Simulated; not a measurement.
# Cs2Gd2Zn2Se6Ni, r2SCAN: a self-consistent calculation at fixed positions

Program: an electronic-structure code (development build), plane waves with its own PAW datasets. The cell is a crystal's, with a point defect. It was generated, and needn't be a real material.

## Input

Lengths are in Å, energies in eV and positions fractional. Keys for the starting density, mixing and convergence are left out.

```yaml
crystal:
  lattice:
    - [4.00928, -0.064978, 0.025567]
    - [2.127514, -7.876271, -0.050452]
    - [-0.067524, -0.088317, -11.707887]
  atoms:
    - { symbol: Cs, position: [0.729766, 0.522625, 0.75505] }
    - { symbol: Cs, position: [0.243639, 0.470869, 0.243018] }
    - { symbol: Gd, position: [0.014697, 0.988144, 0.991948] }
    - { symbol: Gd, position: [0.992844, 0.005843, 0.508859] }
    - { symbol: Zn, position: [0.4806, 0.085263, 0.755004] }
    - { symbol: Zn, position: [0.515201, 0.939676, 0.255452] }
    - { symbol: Se, position: [0.361931, 0.23148, 0.9461] }
    - { symbol: Se, position: [0.631603, 0.767295, 0.448477] }
    - { symbol: Se, position: [0.628174, 0.768356, 0.065971] }
    - { symbol: Se, position: [0.409118, 0.231993, 0.560066] }
    - { symbol: Se, position: [0.081358, 0.895481, 0.742743] }
    - { symbol: Se, position: [0.949437, 0.112554, 0.244416] }
    - { symbol: Ni, position: [0.186084, 0.660723, 0.53247] }
kpoints:
  mp_grid: { grid: [5, 3, 2], shift: [0.5, 0.0, 0.5] }
magnetization:
  spin_polarized: false
scf:
  occupations: { method: fermi_dirac }
  lower_state_search: standard
hamiltonian:
  pseudopotentials: { kind: paw }
  xc: r2scan
basis:
  ecutwfc: 500
```

## Result

- Free energy: -75429.8528 eV per cell, -5802.2964 eV per atom (its zero depends on the PAW datasets)
- Energy extrapolated to zero smearing: -75429.6480 eV per cell
- Valence electrons: 192
- k-points at the start of the run: 15
- Spin: not polarised

Electrons near each atom are the smooth valence density's integral over a sphere (radii in Å: Cs 1.40, Gd 1.40, Zn 1.40, Se 1.40, Ni 1.38). The spheres may overlap, only waves up to 11 Å⁻¹ are summed, and the values aren't ionic charges.

| Atom | Electrons |
|---|---|
| Cs 1 | 6.69 |
| Cs 2 | 6.69 |
| Gd 3 | 15.83 |
| Gd 4 | 15.94 |
| Zn 5 | 11.25 |
| Zn 6 | 11.28 |
| Se 7 | 15.12 |
| Se 8 | 15.23 |
| Se 9 | 15.15 |
| Se 10 | 15.16 |
| Se 11 | 15.17 |
| Se 12 | 15.17 |
| Ni 13 | 17.43 |

Long-wave Fourier components of the smooth valence density, as its integral over the cell times exp(-iG·r), in electrons:

| h k l | d, Å | Re | Im |
|---|---|---|---|
| 0 0 1 | 11.706 | -17.1 | 5.08 |
| 0 1 0 | 7.840 | 58.9 | 12.6 |
| 0 1 1 | 6.562 | 14.9 | -14.4 |
| 0 1 -1 | 6.467 | 1.31 | -13.4 |
| 0 0 2 | 5.853 | 25.5 | -10.6 |
| 0 1 2 | 4.726 | 2.69 | 17.0 |
| 0 1 -2 | 4.655 | -10.3 | 12.1 |
| 0 2 0 | 3.920 | -5.66 | -14.5 |
| 1 1 0 | 3.913 | 0.54 | 12.0 |
| 0 0 3 | 3.902 | -14.7 | 12.6 |
| 1 0 0 | 3.853 | -1.22 | -15.0 |
| 0 2 1 | 3.735 | 6.33 | 13.6 |
| 1 1 -1 | 3.720 | 7.42 | -20.6 |
| 1 1 1 | 3.702 | -28.6 | -8.75 |

This state isn't known to be the ground state.
